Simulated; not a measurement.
# YbP, r2SCAN: a self-consistent calculation at fixed positions

Program: an electronic-structure code (development build), plane waves with its own PAW datasets. The cell is a known structure type with other elements put in, at an estimated volume. It was generated, and needn't be a real material.

## Input

Lengths are in Å, energies in eV and positions fractional. Keys for the starting density, mixing and convergence are left out.

```yaml
crystal:
  lattice:
    - [0.0, 2.69784209, 2.69784209]
    - [2.69784209, 0.0, 2.69784209]
    - [2.69784209, 2.69784209, 0.0]
  atoms:
    - { symbol: Yb, position: [0.0, 0.0, 0.0] }
    - { symbol: P, position: [0.5, 0.5, 0.5] }
kpoints:
  mp_grid: { grid: [6, 6, 6], shift: [0.0, 0.0, 0.0] }
magnetization:
  spin_polarized: false
scf:
  occupations: { method: fermi_dirac }
  lower_state_search: standard
hamiltonian:
  pseudopotentials: { kind: paw }
  xc: r2scan
basis:
  ecutwfc: 500
```

## Result

- Free energy: -14567.7777 eV per cell, -7283.8889 eV per atom (its zero depends on the PAW datasets)
- Energy extrapolated to zero smearing: -14567.7170 eV per cell
- Valence electrons: 29
- k-points at the start of the run: 16
- Spin: not polarised

Electrons near each atom are the smooth valence density's integral over a sphere (radii in Å: Yb 1.40, P 1.39). The spheres may overlap, only waves up to 11 Å⁻¹ are summed, and the values aren't ionic charges.

| Atom | Electrons |
|---|---|
| Yb 1 | 22.20 |
| P 2 | 4.78 |

Long-wave Fourier components of the smooth valence density, as its integral over the cell times exp(-iG·r), in electrons:

| h k l | d, Å | Re | Im |
|---|---|---|---|
| 0 0 1 | 3.115 | 14.8 | 0.00 |
| 0 1 0 | 3.115 | 14.8 | 0.00 |
| 1 0 0 | 3.115 | 14.8 | 0.00 |
| 1 1 1 | 3.115 | 14.8 | 0.00 |
| 0 1 1 | 2.698 | 16.7 | 0.00 |
| 1 0 1 | 2.698 | 16.7 | 0.00 |
| 1 1 0 | 2.698 | 16.7 | 0.00 |
| 0 1 -1 | 1.908 | 11.4 | 0.00 |
| 1 0 -1 | 1.908 | 11.4 | 0.00 |
| 1 1 2 | 1.908 | 11.4 | 0.00 |
| 1 2 1 | 1.908 | 11.4 | 0.00 |
| 1 -1 0 | 1.908 | 11.4 | 0.00 |
| 2 1 1 | 1.908 | 11.4 | 0.00 |
| 0 1 2 | 1.627 | 9.24 | 0.00 |

This state isn't known to be the ground state.
